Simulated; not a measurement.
# SnTiPd, PBE: a self-consistent calculation at fixed positions

Program: an electronic-structure code (development build), plane waves with its own PAW datasets. The cell is a known structure type with other elements put in, then strained and with its atoms displaced. It was generated, and needn't be a real material.

## Input

Lengths are in Å, energies in eV and positions fractional. Keys for the starting density, mixing and convergence are left out.

```yaml
crystal:
  lattice:
    - [0.023073, 3.074776, 3.102496]
    - [3.146695, 0.010139, 3.115431]
    - [3.15763, 3.098645, -0.000797]
  atoms:
    - { symbol: Sn, position: [0.010999, 0.995055, 0.03636] }
    - { symbol: Ti, position: [0.466508, 0.545762, 0.507633] }
    - { symbol: Pd, position: [0.146837, 0.273993, 0.23945] }
kpoints:
  mp_grid: { grid: [5, 5, 5], shift: [0.0, 0.0, 0.5] }
magnetization:
  spin_polarized: false
scf:
  occupations: { method: fermi_dirac }
  lower_state_search: "off"
hamiltonian:
  pseudopotentials: { kind: paw }
  xc: pbe
basis:
  ecutwfc: 420
```

## Result

- Free energy: -15496.9856 eV per cell, -5165.6619 eV per atom (its zero depends on the PAW datasets)
- Energy extrapolated to zero smearing: -15496.9737 eV per cell
- Valence electrons: 44
- k-points at the start of the run: 63
- Spin: not polarised

Electrons near each atom are the smooth valence density's integral over a sphere (radii in Å: Sn 1.40, Ti 1.40, Pd 1.40). The spheres may overlap, only waves up to 11 Å⁻¹ are summed, and the values aren't ionic charges.

| Atom | Electrons |
|---|---|
| Sn 1 | 12.61 |
| Ti 2 | 10.81 |
| Pd 3 | 17.76 |

Long-wave Fourier components of the smooth valence density, as the integral over the cell of the density times exp(-iG·r), in electrons:

| h k l | d, Å | Re | Im |
|---|---|---|---|
| 0 0 1 | 3.605 | 1.82 | -14.9 |
| 1 1 1 | 3.604 | -6.25 | 9.71 |
| 0 1 0 | 3.588 | -0.46 | -10.4 |
| 1 0 0 | 3.568 | 9.27 | -12.8 |
| 0 1 1 | 3.140 | 3.36 | -3.13 |
| 1 1 0 | 3.109 | 5.29 | -6.64 |
| 1 0 1 | 3.082 | 6.29 | -9.04 |
| 1 2 1 | 2.214 | 18.5 | -0.16 |
| 1 1 2 | 2.212 | 17.4 | 1.24 |
| 1 0 -1 | 2.205 | 18.1 | 6.94 |
| 0 1 -1 | 2.194 | 19.0 | -1.57 |
| 1 -1 0 | 2.188 | 16.3 | 7.93 |
| 2 1 1 | 2.184 | 13.7 | 6.31 |
| 1 2 2 | 1.896 | 3.32 | -6.05 |

This state isn't known to be the ground state.
